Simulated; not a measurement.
# Ag2Se4Ga2, PBE: a self-consistent calculation at fixed positions

Program: an electronic-structure code (development build), plane waves with its own PAW datasets. The cell is a known structure type with other elements put in, at an estimated volume. It was generated, and needn't be a real material.

## Input

Lengths are in Å, energies in eV and positions fractional. Keys for the starting density, mixing and convergence are left out.

```yaml
crystal:
  lattice:
    - [0.0, 6.048714, 0.0]
    - [6.048714, 0.0, 0.0]
    - [3.024357, 3.024357, -5.742815]
  atoms:
    - { symbol: Ag, position: [0.0, 0.0, 0.0] }
    - { symbol: Ag, position: [0.75, 0.25, 0.5] }
    - { symbol: Se, position: [0.375, 0.385, 0.75] }
    - { symbol: Se, position: [0.615, 0.125, 0.25] }
    - { symbol: Se, position: [0.875, 0.865, 0.75] }
    - { symbol: Se, position: [0.135, 0.625, 0.25] }
    - { symbol: Ga, position: [0.5, 0.5, 0.0] }
    - { symbol: Ga, position: [0.25, 0.75, 0.5] }
kpoints:
  mp_grid: { grid: [4, 4, 3], shift: [0.5, 0.5, 0.0] }
magnetization:
  spin_polarized: false
scf:
  occupations: { method: fermi_dirac }
  lower_state_search: "off"
hamiltonian:
  pseudopotentials: { kind: paw }
  xc: pbe
basis:
  ecutwfc: 420
```

## Result

- Free energy: -44626.8916 eV per cell, -5578.3615 eV per atom (its zero depends on the PAW datasets)
- Energy extrapolated to zero smearing: -44626.8903 eV per cell
- Valence electrons: 128
- k-points at the start of the run: 16
- Spin: not polarised

Electrons near each atom are the smooth valence density's integral over a sphere (radii in Å: Ag 1.40, Se 1.40, Ga 1.40). The spheres may overlap, only waves up to 11 Å⁻¹ are summed, and the values aren't ionic charges.

| Atom | Electrons |
|---|---|
| Ag 1 | 18.10 |
| Ag 2 | 18.10 |
| Se 3 | 15.07 |
| Se 4 | 15.07 |
| Se 5 | 15.07 |
| Se 6 | 15.07 |
| Ga 7 | 11.92 |
| Ga 8 | 11.92 |

Long-wave Fourier components of the smooth valence density, as its integral over the cell times exp(-iG·r), in electrons:

| h k l | d, Å | Re | Im |
|---|---|---|---|
| 0 1 0 | 5.352 | 4.04 | -4.03 |
| 0 1 1 | 5.352 | 4.03 | 4.03 |
| 1 0 0 | 5.352 | 4.03 | 4.04 |
| 1 0 1 | 5.352 | 4.03 | -4.03 |
| 1 1 0 | 3.430 | 46.8 | 47.0 |
| 1 1 2 | 3.430 | 46.8 | -47.0 |
| 1 -1 1 | 3.430 | 46.8 | 47.0 |
| 1 -1 -1 | 3.430 | 46.8 | -47.0 |
| 0 1 2 | 3.235 | 5.03 | -5.03 |
| 0 1 -1 | 3.235 | 5.03 | 5.03 |
| 1 0 2 | 3.235 | 5.03 | 5.03 |
| 1 0 -1 | 3.235 | 5.03 | -5.03 |
| 0 0 2 | 2.871 | -0.07 | 0.00 |
| 0 2 0 | 2.676 | 0.00 | -0.15 |

This state isn't known to be the ground state.
